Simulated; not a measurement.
# Bi2CO5, BLYP: a self-consistent calculation at fixed positions

Program: an electronic-structure code (development build), plane waves with its own PAW datasets. The cell is strained, with displaced atoms. It was generated, and needn't be a real material.

## Input

Lengths are in Å, energies in eV and positions fractional. Keys for the starting density, mixing and convergence are left out.

```yaml
crystal:
  lattice:
    - [0.014768, 3.753552, 0.004982]
    - [3.934113, 0.01478, -0.030877]
    - [2.029065, 1.875346, -6.934678]
  atoms:
    - { symbol: Bi, position: [0.967478, 0.994049, 0.993223] }
    - { symbol: Bi, position: [0.68885, 0.669754, 0.635731] }
    - { symbol: C, position: [0.322274, 0.330733, 0.329278] }
    - { symbol: O, position: [0.586209, 0.089248, 0.791304] }
    - { symbol: O, position: [0.110091, 0.599281, 0.7978] }
    - { symbol: O, position: [0.587484, 0.310899, 0.385155] }
    - { symbol: O, position: [0.012122, 0.31904, 0.387936] }
    - { symbol: O, position: [0.446416, 0.44715, 0.110399] }
kpoints:
  mp_grid: { grid: [5, 5, 3], shift: [0.5, 0.0, 0.0] }
magnetization:
  spin_polarized: false
scf:
  occupations: { method: fermi_dirac, width: 0.0309 }
  lower_state_search: "off"
hamiltonian:
  pseudopotentials: { kind: paw }
  xc: blyp
basis:
  ecutwfc: 420
```

## Result

- Free energy: -27940.1069 eV per cell, -3492.5134 eV per atom (its zero depends on the PAW datasets)
- Energy extrapolated to zero smearing: -27940.1013 eV per cell
- Valence electrons: 64
- k-points at the start of the run: 38
- Spin: not polarised

Electrons near each atom are the smooth valence density's integral over a sphere (radii in Å: Bi 1.40, C 1.06, O 0.95). The spheres may overlap, only waves up to 11 Å⁻¹ are summed, and the values aren't ionic charges.

| Atom | Electrons |
|---|---|
| Bi 1 | 12.55 |
| Bi 2 | 12.80 |
| C 3 | 6.66 |
| O 4 | 5.71 |
| O 5 | 5.72 |
| O 6 | 6.27 |
| O 7 | 6.33 |
| O 8 | 5.70 |

Long-wave Fourier components of the smooth valence density, as the integral over the cell of the density times exp(-iG·r), in electrons:

| h k l | d, Å | Re | Im |
|---|---|---|---|
| 0 0 1 | 6.921 | 1.69 | 7.07 |
| 0 1 1 | 3.800 | -3.22 | 5.74 |
| 0 1 0 | 3.768 | -4.94 | -4.14 |
| 1 0 0 | 3.625 | 0.09 | 8.26 |
| 1 0 1 | 3.620 | 0.19 | -5.13 |
| 0 0 2 | 3.461 | 0.64 | 3.72 |
| 0 1 2 | 3.017 | 22.1 | 2.89 |
| 0 1 -1 | 2.970 | 23.2 | -1.71 |
| 1 0 -1 | 2.916 | 12.1 | -5.96 |
| 1 0 2 | 2.908 | 13.6 | 9.31 |
| 1 1 1 | 2.726 | 9.90 | 1.63 |
| 1 -1 0 | 2.705 | 9.36 | 0.44 |
| 1 1 2 | 2.544 | 3.54 | -4.22 |
| 1 -1 -1 | 2.530 | 3.34 | 7.01 |

This state isn't known to be the ground state.
